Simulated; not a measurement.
# Mg2In2, r2SCAN: a self-consistent calculation at fixed positions

Program: an electronic-structure code (development build), plane waves with its own PAW datasets. The cell is strained, with displaced atoms. It was generated, and needn't be a real material.

## Input

Lengths are in Å, energies in eV and positions fractional. Keys for the starting density, mixing and convergence are left out.

```yaml
crystal:
  lattice:
    - [4.601118, -0.005073, 0.006406]
    - [-0.005073, 4.602226, -0.001047]
    - [0.006143, -0.001004, 4.406621]
  atoms:
    - { symbol: Mg, position: [0.931948, 0.481883, 0.460358] }
    - { symbol: Mg, position: [0.463115, 0.992278, 0.487086] }
    - { symbol: In, position: [0.017188, 0.004341, 0.04702] }
    - { symbol: In, position: [0.548128, 0.404755, 0.032963] }
kpoints:
  mp_grid: { grid: [4, 4, 4], shift: [0.0, 0.5, 0.0] }
magnetization:
  spin_polarized: false
scf:
  occupations: { method: gaussian, width: 0.0258 }
  lower_state_search: "off"
hamiltonian:
  pseudopotentials: { kind: paw }
  xc: r2scan
basis:
  ecutwfc: 500
```

## Result

- Free energy: -15076.1041 eV per cell, -3769.0260 eV per atom (its zero depends on the PAW datasets)
- Energy extrapolated to zero smearing: -15076.1036 eV per cell
- Valence electrons: 46
- k-points at the start of the run: 32
- Spin: not polarised

Electrons near each atom are the smooth valence density's integral over a sphere (radii in Å: Mg 1.40, In 1.40). The spheres may overlap, only waves up to 11 Å⁻¹ are summed, and the values aren't ionic charges.

| Atom | Electrons |
|---|---|
| Mg 1 | 8.91 |
| Mg 2 | 8.87 |
| In 3 | 11.53 |
| In 4 | 11.57 |

Long-wave Fourier components of the smooth valence density, as the integral over the cell of the density times exp(-iG·r), in electrons:

| h k l | d, Å | Re | Im |
|---|---|---|---|
| 0 1 0 | 4.602 | 1.78 | -6.45 |
| 1 0 0 | 4.601 | -0.14 | 3.45 |
| 0 0 1 | 4.407 | 2.98 | -7.63 |
| 1 -1 0 | 3.257 | -0.97 | -10.7 |
| 1 1 0 | 3.250 | 2.57 | -4.52 |
| 1 0 1 | 3.187 | 1.64 | -1.57 |
| 0 1 -1 | 3.184 | 2.10 | -4.34 |
| 0 1 1 | 3.182 | -0.23 | -3.88 |
| 1 0 -1 | 3.178 | -0.07 | 2.04 |
| 1 -1 1 | 2.622 | 21.0 | -3.02 |
| 1 1 1 | 2.618 | 23.3 | 4.87 |
| 1 -1 -1 | 2.617 | 24.7 | -1.70 |
| 1 1 -1 | 2.614 | 25.0 | 7.42 |
| 0 2 0 | 2.301 | 20.0 | 6.97 |

This state isn't known to be the ground state.
